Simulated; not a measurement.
# Cs2Hg2F6, PBE: a self-consistent calculation at fixed positions

Program: an electronic-structure code (development build), plane waves with its own PAW datasets. The cell is strained, with displaced atoms. It was generated, and needn't be a real material.

## Input

Lengths are in Å, energies in eV and positions fractional. Keys for the starting density, mixing and convergence are left out.

```yaml
crystal:
  lattice:
    - [9.142529, 0.099027, -0.085024]
    - [0.049514, 4.634734, -0.017401]
    - [-0.042512, -0.017401, 4.549578]
  atoms:
    - { symbol: Cs, position: [0.976229, 0.915021, 0.00141] }
    - { symbol: Cs, position: [0.511447, 0.079145, 0.973112] }
    - { symbol: Hg, position: [0.288843, 0.595148, 0.479227] }
    - { symbol: Hg, position: [0.769749, 0.458424, 0.508717] }
    - { symbol: F, position: [0.001045, 0.430595, 0.500666] }
    - { symbol: F, position: [0.521887, 0.503422, 0.496701] }
    - { symbol: F, position: [0.273915, 0.974682, 0.447294] }
    - { symbol: F, position: [0.768376, 0.005687, 0.454886] }
    - { symbol: F, position: [0.254339, 0.489127, 0.983971] }
    - { symbol: F, position: [0.731856, 0.5213, 0.004586] }
kpoints:
  mp_grid: { grid: [2, 4, 4], shift: [0.0, 0.0, 0.5] }
magnetization:
  spin_polarized: false
scf:
  occupations: { method: fermi_dirac }
  lower_state_search: "off"
hamiltonian:
  pseudopotentials: { kind: paw }
  xc: pbe
basis:
  ecutwfc: 420
```

## Result

- Free energy: -43819.2690 eV per cell, -4381.9269 eV per atom (its zero depends on the PAW datasets)
- Energy extrapolated to zero smearing: -43819.2689 eV per cell
- Valence electrons: 100
- k-points at the start of the run: 16
- Spin: not polarised

Electrons near each atom are the smooth valence density's integral over a sphere (radii in Å: Cs 1.40, Hg 1.40, F 0.96). The spheres may overlap, only waves up to 11 Å⁻¹ are summed, and the values aren't ionic charges.

| Atom | Electrons |
|---|---|
| Cs 1 | 6.70 |
| Cs 2 | 6.71 |
| Hg 3 | 18.95 |
| Hg 4 | 18.54 |
| F 5 | 6.66 |
| F 6 | 6.69 |
| F 7 | 6.85 |
| F 8 | 6.69 |
| F 9 | 6.64 |
| F 10 | 6.67 |

Long-wave Fourier components of the smooth valence density, as the integral over the cell of the density times exp(-iG·r), in electrons:

| h k l | d, Å | Re | Im |
|---|---|---|---|
| 1 0 0 | 9.140 | -3.38 | 3.05 |
| 0 1 0 | 4.634 | -31.5 | 3.66 |
| 2 0 0 | 4.570 | -31.4 | 12.6 |
| 0 0 1 | 4.549 | -33.1 | -3.83 |
| 1 1 0 | 4.169 | 14.2 | -2.85 |
| 1 0 -1 | 4.103 | 3.20 | -0.39 |
| 1 -1 0 | 4.098 | -9.55 | -1.16 |
| 1 0 1 | 4.043 | -1.22 | -0.42 |
| 2 1 0 | 3.289 | 14.3 | -8.87 |
| 0 1 -1 | 3.258 | 16.6 | 0.73 |
| 2 0 -1 | 3.254 | 17.6 | -15.3 |
| 0 1 1 | 3.234 | 20.0 | -4.37 |
| 2 -1 0 | 3.220 | 20.8 | 4.30 |
| 2 0 1 | 3.195 | 20.2 | -6.81 |

This state isn't known to be the ground state.
